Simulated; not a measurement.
# Si4Pd4Ir4, a composed functional: a self-consistent calculation at fixed positions

Program: an electronic-structure code (development build), plane waves with its own PAW datasets. The cell is a known structure type with other elements put in, then strained and with its atoms displaced. It was generated, and needn't be a real material.

## Input

Lengths are in Å, energies in eV and positions fractional. Keys for the starting density, mixing and convergence are left out.

```yaml
crystal:
  lattice:
    - [0.002584, 4.796309, 3.63769]
    - [-0.006427, -4.781179, 3.617646]
    - [5.523771, -0.002361, -3.630608]
  atoms:
    - { symbol: Si, position: [0.707313, 0.305262, 0.962042] }
    - { symbol: Si, position: [0.338173, 0.728124, 0.032732] }
    - { symbol: Si, position: [0.469989, 0.600933, 0.53441] }
    - { symbol: Si, position: [0.066792, 0.954709, 0.465193] }
    - { symbol: Pd, position: [0.867303, 0.545127, 0.727177] }
    - { symbol: Pd, position: [0.810827, 0.141543, 0.270534] }
    - { symbol: Pd, position: [0.890762, 0.062588, 0.776176] }
    - { symbol: Pd, position: [0.290737, 0.102777, 0.222265] }
    - { symbol: Ir, position: [0.632842, 0.611119, 0.255139] }
    - { symbol: Ir, position: [0.347204, 0.38894, 0.736927] }
    - { symbol: Ir, position: [0.134477, 0.597668, 0.228764] }
    - { symbol: Ir, position: [0.361475, 0.899199, 0.762473] }
kpoints:
  mp_grid: { grid: [4, 4, 3], shift: [0.0, 0.5, 0.5] }
magnetization:
  spin_polarized: false
scf:
  occupations: { method: cold, width: 0.0205 }
  lower_state_search: "off"
hamiltonian:
  pseudopotentials: { kind: paw }
  xc: { exchange: { pbe: 0.67, rpw86: 0.33 }, correlation: pbe }
basis:
  ecutwfc: 420
```

## Result

- Free energy: -78357.8126 eV per cell, -6529.8177 eV per atom (its zero depends on the PAW datasets)
- Energy extrapolated to zero smearing: -78357.8125 eV per cell
- Valence electrons: 156
- k-points at the start of the run: 24
- Spin: not polarised

Electrons near each atom are the smooth valence density's integral over a sphere (radii in Å: Si 1.40, Pd 1.40, Ir 1.40). The spheres may overlap, only waves up to 11 Å⁻¹ are summed, and the values aren't ionic charges.

| Atom | Electrons |
|---|---|
| Si 1 | 4.24 |
| Si 2 | 4.50 |
| Si 3 | 4.28 |
| Si 4 | 4.15 |
| Pd 5 | 17.24 |
| Pd 6 | 17.25 |
| Pd 7 | 17.28 |
| Pd 8 | 17.28 |
| Ir 9 | 16.14 |
| Ir 10 | 16.23 |
| Ir 11 | 16.30 |
| Ir 12 | 16.25 |

Long-wave Fourier components of the smooth valence density, as its integral over the cell times exp(-iG·r), in electrons:

| h k l | d, Å | Re | Im |
|---|---|---|---|
| 0 0 1 | 5.522 | 2.42 | 0.12 |
| 1 0 0 | 5.132 | 4.66 | -2.95 |
| 1 0 -1 | 5.131 | -0.77 | -6.65 |
| 0 1 -1 | 5.119 | 5.08 | -0.68 |
| 0 1 0 | 5.111 | -1.00 | -4.02 |
| 1 -1 0 | 4.789 | -1.30 | 0.96 |
| 1 1 -1 | 3.628 | 1.42 | 1.78 |
| 1 -1 1 | 3.621 | -4.52 | 1.29 |
| 1 -1 -1 | 3.614 | -5.32 | -1.48 |
| 1 0 1 | 3.108 | -1.39 | -1.00 |
| 1 0 -2 | 3.107 | 4.10 | -1.81 |
| 0 1 -2 | 3.107 | -3.08 | -4.45 |
| 0 1 1 | 3.101 | 2.21 | -1.85 |
| 1 1 -2 | 3.033 | 2.77 | -7.33 |

This state isn't known to be the ground state.
